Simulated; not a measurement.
# Si4F16, r2SCAN: a self-consistent calculation at fixed positions

Program: an electronic-structure code (development build), plane waves with its own PAW datasets. The cell is a crystal's, with a point defect. It was generated, and needn't be a real material.

## Input

Lengths are in Å, energies in eV and positions fractional. Keys for the starting density, mixing and convergence are left out.

```yaml
crystal:
  lattice:
    - [-2.739186, 2.7063, 8.044169]
    - [5.360656, 0.041762, 5.30962]
    - [0.051411, 5.492956, -0.009649]
  atoms:
    - { symbol: Si, position: [0.010371, 0.985767, 0.988003] }
    - { symbol: Si, position: [0.000382, 0.507189, 0.502706] }
    - { symbol: Si, position: [0.505978, 0.243277, 0.750309] }
    - { symbol: F, position: [0.512264, 0.751041, 0.241496] }
    - { symbol: F, position: [0.004108, 0.167088, 0.178116] }
    - { symbol: F, position: [0.983229, 0.667276, 0.671111] }
    - { symbol: F, position: [0.503327, 0.417396, 0.897932] }
    - { symbol: Si, position: [0.513648, 0.92399, 0.401478] }
    - { symbol: F, position: [0.332261, 0.332577, 0.65975] }
    - { symbol: F, position: [0.318139, 0.837566, 0.153513] }
    - { symbol: F, position: [0.820461, 0.100966, 0.902273] }
    - { symbol: F, position: [0.834244, 0.594112, 0.418725] }
    - { symbol: F, position: [0.180275, 0.413448, 0.25116] }
    - { symbol: F, position: [0.157031, 0.913682, 0.726654] }
    - { symbol: F, position: [0.660484, 0.177518, 0.498703] }
    - { symbol: F, position: [0.674876, 0.672266, 0.005004] }
    - { symbol: F, position: [0.001486, 0.333967, 0.676489] }
    - { symbol: F, position: [0.997042, 0.840778, 0.168971] }
    - { symbol: F, position: [0.470704, 0.093065, 0.9292] }
    - { symbol: F, position: [0.500811, 0.578452, 0.440189] }
kpoints:
  mp_grid: { grid: [3, 3, 4], shift: [0.5, 0.0, 0.5] }
magnetization:
  spin_polarized: false
scf:
  occupations: { method: gaussian, width: 0.0874 }
  lower_state_search: "off"
hamiltonian:
  pseudopotentials: { kind: paw }
  xc: r2scan
basis:
  ecutwfc: 500
```

## Result

- Free energy: -15511.1285 eV per cell, -775.5564 eV per atom (its zero depends on the PAW datasets)
- Energy extrapolated to zero smearing: -15511.1046 eV per cell
- Valence electrons: 128
- k-points at the start of the run: 18
- Spin: not polarised

Electrons near each atom are the smooth valence density's integral over a sphere (radii in Å: Si 1.40, F 0.96). The spheres may overlap, only waves up to 11 Å⁻¹ are summed, and the values aren't ionic charges.

| Atom | Electrons |
|---|---|
| Si 1 | 7.71 |
| Si 2 | 8.74 |
| Si 3 | 8.67 |
| F 4 | 6.86 |
| F 5 | 6.75 |
| F 6 | 6.92 |
| F 7 | 6.84 |
| Si 8 | 3.75 |
| F 9 | 6.80 |
| F 10 | 6.59 |
| F 11 | 6.74 |
| F 12 | 6.84 |
| F 13 | 6.78 |
| F 14 | 6.84 |
| F 15 | 6.85 |
| F 16 | 6.61 |
| F 17 | 6.81 |
| F 18 | 6.88 |
| F 19 | 6.83 |
| F 20 | 6.57 |

Long-wave Fourier components of the smooth valence density, as its integral over the cell times exp(-iG·r), in electrons:

| h k l | d, Å | Re | Im |
|---|---|---|---|
| 1 0 0 | 7.664 | 0.28 | -0.04 |
| 0 1 0 | 6.794 | -3.70 | 0.93 |
| 1 1 0 | 6.744 | 2.55 | -1.20 |
| 0 0 1 | 5.196 | 2.46 | -0.57 |
| 1 0 1 | 5.145 | -4.67 | 0.75 |
| 1 1 1 | 4.463 | -7.51 | -3.64 |
| 0 1 -1 | 4.418 | 0.40 | 2.22 |
| 1 -1 0 | 4.249 | 6.46 | -1.46 |
| 2 1 0 | 4.212 | -2.92 | 0.77 |
| 0 1 1 | 3.888 | 36.5 | 1.82 |
| 1 1 -1 | 3.839 | 26.4 | -3.10 |
| 2 0 0 | 3.832 | 26.9 | 0.83 |
| 2 1 1 | 3.826 | 34.4 | 1.78 |
| 1 -1 1 | 3.815 | 26.2 | -0.51 |

This state isn't known to be the ground state.
